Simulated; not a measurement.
# Ti2Ba2S4, BLYP +U: a self-consistent calculation at fixed positions

Program: an electronic-structure code (development build), plane waves with its own PAW datasets. The cell is a known structure type with other elements put in, at an estimated volume. It was generated, and needn't be a real material.

## Input

Lengths are in Å, energies in eV and positions fractional. Keys for the starting density, mixing and convergence are left out.

```yaml
crystal:
  lattice:
    - [3.57952673, 5.81123531, 0.0]
    - [3.57952673, -5.81123531, 0.0]
    - [2.01923872, 0.0, -4.99779043]
  atoms:
    - { symbol: Ti, position: [0.0, 0.0, 0.75], spin: 1.0 }
    - { symbol: Ti, position: [0.0, 0.0, 0.25], spin: 1.0 }
    - { symbol: Ba, position: [0.355, 0.645, 0.75] }
    - { symbol: Ba, position: [0.645, 0.355, 0.25] }
    - { symbol: S, position: [0.312, 0.106, 0.9] }
    - { symbol: S, position: [0.894, 0.688, 0.6] }
    - { symbol: S, position: [0.688, 0.894, 0.1] }
    - { symbol: S, position: [0.106, 0.312, 0.4] }
kpoints:
  mp_grid: { grid: [3, 3, 4], shift: [0.5, 0.5, 0.0] }
magnetization:
  spin_polarized: true
scf:
  occupations: { method: fermi_dirac }
  lower_state_search: "off"
hamiltonian:
  pseudopotentials: { kind: paw }
  xc: blyp
  hubbard:
    projectors: all-electron-ortho-atomic
    sites: [{ species: Ti, l: d, u_eff: 1.07 }]
basis:
  ecutwfc: 420
```

## Result

- Free energy: -20585.1660 eV per cell, -2573.1458 eV per atom (its zero depends on the PAW datasets)
- Energy extrapolated to zero smearing: -20585.0870 eV per cell
- Valence electrons: 68
- k-points at the start of the run: 14
- Spin: collinear
- Total spin moment of the cell: about 0.6 μB

Electrons near each atom are the smooth valence density's integral over a sphere (radii in Å: Ti 1.40, Ba 1.40, S 1.32). The spheres may overlap, only waves up to 11 Å⁻¹ are summed, and the values aren't ionic charges. The spin moments are the program's own, from other spheres that don't overlap.

| Atom | Electrons | Spin moment, μB |
|---|---|---|
| Ti 1 | 11.53 | 0.18 |
| Ti 2 | 11.53 | 0.18 |
| Ba 3 | 7.33 | 0.00 |
| Ba 4 | 7.33 | 0.00 |
| S 5 | 5.54 | 0.00 |
| S 6 | 5.54 | 0.00 |
| S 7 | 5.54 | 0.00 |
| S 8 | 5.54 | 0.00 |

Long-wave Fourier components of the smooth valence density, as its integral over the cell times exp(-iG·r), in electrons:

| h k l | d, Å | Re | Im |
|---|---|---|---|
| 1 -1 0 | 5.811 | 22.5 | 0.00 |
| 0 1 0 | 5.764 | 15.9 | 0.00 |
| 1 0 0 | 5.764 | 15.9 | 0.00 |
| 0 1 1 | 4.586 | -2.63 | 0.00 |
| 1 0 1 | 4.586 | 2.63 | 0.00 |
| 1 -1 1 | 3.789 | -0.99 | 0.00 |
| 1 -1 -1 | 3.789 | 0.99 | 0.00 |
| 1 -2 0 | 3.346 | 22.4 | 0.00 |
| 2 -1 0 | 3.346 | 22.4 | 0.00 |
| 1 1 0 | 3.319 | 12.9 | 0.00 |
| 0 1 -1 | 3.284 | 13.3 | 0.00 |
| 1 0 -1 | 3.284 | -13.3 | 0.00 |
| 1 -2 -1 | 3.060 | 3.66 | 0.00 |
| 2 -1 1 | 3.060 | -3.66 | 0.00 |

This state isn't known to be the ground state.
